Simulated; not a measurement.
# Rh3B2Er, PBE: a self-consistent calculation at fixed positions

Program: an electronic-structure code (development build), plane waves with its own PAW datasets. The cell is strained, with displaced atoms. It was generated, and needn't be a real material.

## Input

Lengths are in Å, energies in eV and positions fractional. Keys for the starting density, mixing and convergence are left out.

```yaml
crystal:
  lattice:
    - [5.214158, -0.00173, 0.003849]
    - [2.608578, -4.500924, 0.008042]
    - [0.045083, 0.004072, -3.016542]
  atoms:
    - { symbol: Rh, position: [0.446671, 0.498948, 0.530565] }
    - { symbol: Rh, position: [0.023802, 0.484902, 0.498161] }
    - { symbol: B, position: [0.340563, 0.355624, 0.005651] }
    - { symbol: B, position: [0.584469, 0.701238, 0.981768] }
    - { symbol: Er, position: [0.964636, 0.042167, 0.006905] }
    - { symbol: Rh, position: [0.506672, 0.002324, 0.541008] }
kpoints:
  mp_grid: { grid: [4, 4, 6], shift: [0.5, 0.0, 0.5] }
magnetization:
  spin_polarized: false
scf:
  occupations: { method: fermi_dirac }
  lower_state_search: "off"
hamiltonian:
  pseudopotentials: { kind: paw }
  xc: pbe
basis:
  ecutwfc: 420
```

## Result

- Free energy: -31607.0114 eV per cell, -5267.8352 eV per atom (its zero depends on the PAW datasets)
- Energy extrapolated to zero smearing: -31606.7201 eV per cell
- Valence electrons: 79
- k-points at the start of the run: 48
- Spin: not polarised

Electrons near each atom are the smooth valence density's integral over a sphere (radii in Å: Rh 1.40, B 1.15, Er 1.40). The spheres may overlap, only waves up to 11 Å⁻¹ are summed, and the values aren't ionic charges.

| Atom | Electrons |
|---|---|
| Rh 1 | 17.53 |
| Rh 2 | 16.96 |
| B 3 | 3.96 |
| B 4 | 3.19 |
| Er 5 | 20.25 |
| Rh 6 | 17.05 |

Long-wave Fourier components of the smooth valence density, as its integral over the cell times exp(-iG·r), in electrons:

| h k l | d, Å | Re | Im |
|---|---|---|---|
| 1 1 0 | 4.513 | 2.22 | 5.32 |
| 1 0 0 | 4.510 | 1.43 | -2.77 |
| 0 1 0 | 4.500 | 1.66 | -5.95 |
| 0 0 1 | 3.017 | -14.3 | 4.21 |
| 2 1 0 | 2.607 | 7.42 | -2.02 |
| 1 2 0 | 2.601 | 5.68 | -6.50 |
| 1 -1 0 | 2.599 | 3.77 | 12.6 |
| 1 0 1 | 2.523 | 19.8 | 1.63 |
| 1 1 1 | 2.521 | 21.1 | -5.65 |
| 0 1 -1 | 2.509 | 20.7 | -2.30 |
| 0 1 1 | 2.502 | 20.2 | -2.02 |
| 1 1 -1 | 2.495 | 22.0 | -3.33 |
| 1 0 -1 | 2.492 | 18.6 | 11.0 |
| 2 2 0 | 2.256 | 32.1 | 2.15 |

This state isn't known to be the ground state.
